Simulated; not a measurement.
# Si4Ba, a composed functional: a self-consistent calculation at fixed positions

Program: an electronic-structure code (development build), plane waves with its own PAW datasets. The cell is a crystal's, with a point defect. It was generated, and needn't be a real material.

## Input

Lengths are in Å, energies in eV and positions fractional. Keys for the starting density, mixing and convergence are left out.

```yaml
crystal:
  lattice:
    - [2.243632, 3.814122, -4.808446]
    - [-2.190002, 3.809339, 0.020607]
    - [2.197512, 3.839855, 4.807742]
  atoms:
    - { symbol: Si, position: [0.410636, 0.28758, 0.953846] }
    - { symbol: Si, position: [0.917589, 0.285612, 0.448492] }
    - { symbol: Si, position: [0.088977, 0.654077, 0.589526] }
    - { symbol: Si, position: [0.606266, 0.624936, 0.068136] }
    - { symbol: Ba, position: [0.492125, 0.918236, 0.538748] }
kpoints:
  mp_grid: { grid: [3, 5, 3], shift: [0.5, 0.0, 0.5] }
magnetization:
  spin_polarized: false
scf:
  occupations: { method: fermi_dirac }
  lower_state_search: "off"
hamiltonian:
  pseudopotentials: { kind: paw }
  xc: { exchange: r2scan, correlation: pbe }
basis:
  ecutwfc: 500
```

## Result

- Free energy: -8518.3298 eV per cell, -1703.6660 eV per atom (its zero depends on the PAW datasets)
- Energy extrapolated to zero smearing: -8518.2815 eV per cell
- Valence electrons: 26
- k-points at the start of the run: 23
- Spin: not polarised

Electrons near each atom are the smooth valence density's integral over a sphere (radii in Å: Si 1.40, Ba 1.40). The spheres may overlap, only waves up to 11 Å⁻¹ are summed, and the values aren't ionic charges.

| Atom | Electrons |
|---|---|
| Si 1 | 3.06 |
| Si 2 | 3.06 |
| Si 3 | 3.10 |
| Si 4 | 3.03 |
| Ba 5 | 7.39 |

Long-wave Fourier components of the smooth valence density, as its integral over the cell times exp(-iG·r), in electrons:

| h k l | d, Å | Re | Im |
|---|---|---|---|
| 1 0 0 | 6.010 | -6.94 | -0.22 |
| 0 0 1 | 5.977 | -6.74 | 2.01 |
| 1 0 -1 | 4.808 | -3.28 | 1.29 |
| 0 1 1 | 4.011 | -5.66 | -1.53 |
| 1 1 0 | 3.982 | -4.19 | -2.71 |
| 1 0 1 | 3.833 | 0.74 | -0.43 |
| 1 1 1 | 3.818 | 1.10 | 1.21 |
| 0 1 0 | 3.806 | 1.12 | 1.65 |
| 2 0 0 | 3.005 | 5.06 | 0.20 |
| 1 -1 -1 | 3.000 | 5.78 | -1.24 |
| 0 1 2 | 2.998 | 4.72 | 0.12 |
| 0 0 2 | 2.989 | 5.86 | -2.09 |
| 2 1 0 | 2.982 | 5.34 | 2.31 |
| 1 1 -1 | 2.968 | 3.35 | 2.68 |

This state isn't known to be the ground state.
